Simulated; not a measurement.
# Pd2Gd, a composed functional: a self-consistent calculation at fixed positions

Program: an electronic-structure code (development build), plane waves with its own PAW datasets. The cell matches entry 1542020 of the Crystallography Open Database, at 1.034 times its volume per atom.

## Input

Lengths are in Å, energies in eV and positions fractional. Keys for the starting density, mixing and convergence are left out.

```yaml
crystal:
  lattice:
    - [-2.06344681, 2.06344681, 4.98442996]
    - [2.06344681, -2.06344681, 4.98442996]
    - [2.06344681, 2.06344681, -4.98442996]
  atoms:
    - { symbol: Pd, position: [0.75, 0.25, 0.5], spin: 1.0 }
    - { symbol: Pd, position: [0.25, 0.75, 0.5], spin: 1.0 }
    - { symbol: Gd, position: [0.0, 0.0, 0.0], spin: 7.0 }
kpoints:
  mp_grid: { grid: [3, 3, 4], shift: [0, 0, 0] }
magnetization:
  spin_polarized: true
scf:
  occupations: { method: cold, width: 0.0208 }
hamiltonian:
  pseudopotentials: { kind: paw }
  xc:
    exchange: pbe
    correlation: pbe
    exx: { coeff: 0.264, omega: 0.171 }
basis:
  ecutwfc: 420
```

## Result

The hybrid ran on the mesh above. Its free energy and density were then corrected to a 5×5×6 mesh, by adding the change that a PBE run showed between the two meshes.

- Free energy: -23286.8151 eV per cell, -7762.2717 eV per atom (its zero depends on the PAW datasets)
- Valence electrons: 54
- k-points at the start of the run: 14
- Spin: collinear
- Total spin moment of the cell: about 7.2 μB

Electrons near each atom are the smooth valence density's integral over a sphere (radii in Å: Pd 1.40, Gd 1.40). The spheres may overlap, only waves up to 11 Å⁻¹ are summed, and the values aren't ionic charges. The spin moments are the program's own, from other spheres that don't overlap.

| Atom | Electrons | Spin moment, μB |
|---|---|---|
| Pd 1 | 17.14 | -0.04 |
| Pd 2 | 17.14 | -0.04 |
| Gd 3 | 15.38 | 7.16 |

Long-wave Fourier components of the smooth valence density, as its integral over the cell times exp(-iG·r), in electrons:

| h k l | d, Å | Re | Im |
|---|---|---|---|
| 1 1 -1 | 4.984 | -16.7 | 0.00 |
| 0 1 0 | 3.813 | 12.2 | 0.00 |
| 0 1 -1 | 3.813 | 12.2 | 0.00 |
| 1 0 0 | 3.813 | 12.2 | 0.00 |
| 1 0 -1 | 3.813 | 12.2 | 0.00 |
| 0 0 1 | 2.918 | -12.6 | 0.00 |
| 1 -1 0 | 2.918 | -12.6 | 0.00 |
| 1 2 -2 | 2.588 | 8.97 | 0.00 |
| 1 2 -1 | 2.588 | 8.96 | 0.00 |
| 2 1 -2 | 2.588 | 8.97 | 0.00 |
| 2 1 -1 | 2.588 | 8.96 | 0.00 |
| 0 2 -1 | 2.518 | 28.7 | 0.00 |
| 1 1 0 | 2.518 | 28.7 | 0.00 |
| 1 1 -2 | 2.518 | 28.7 | 0.00 |

This state isn't known to be the ground state.
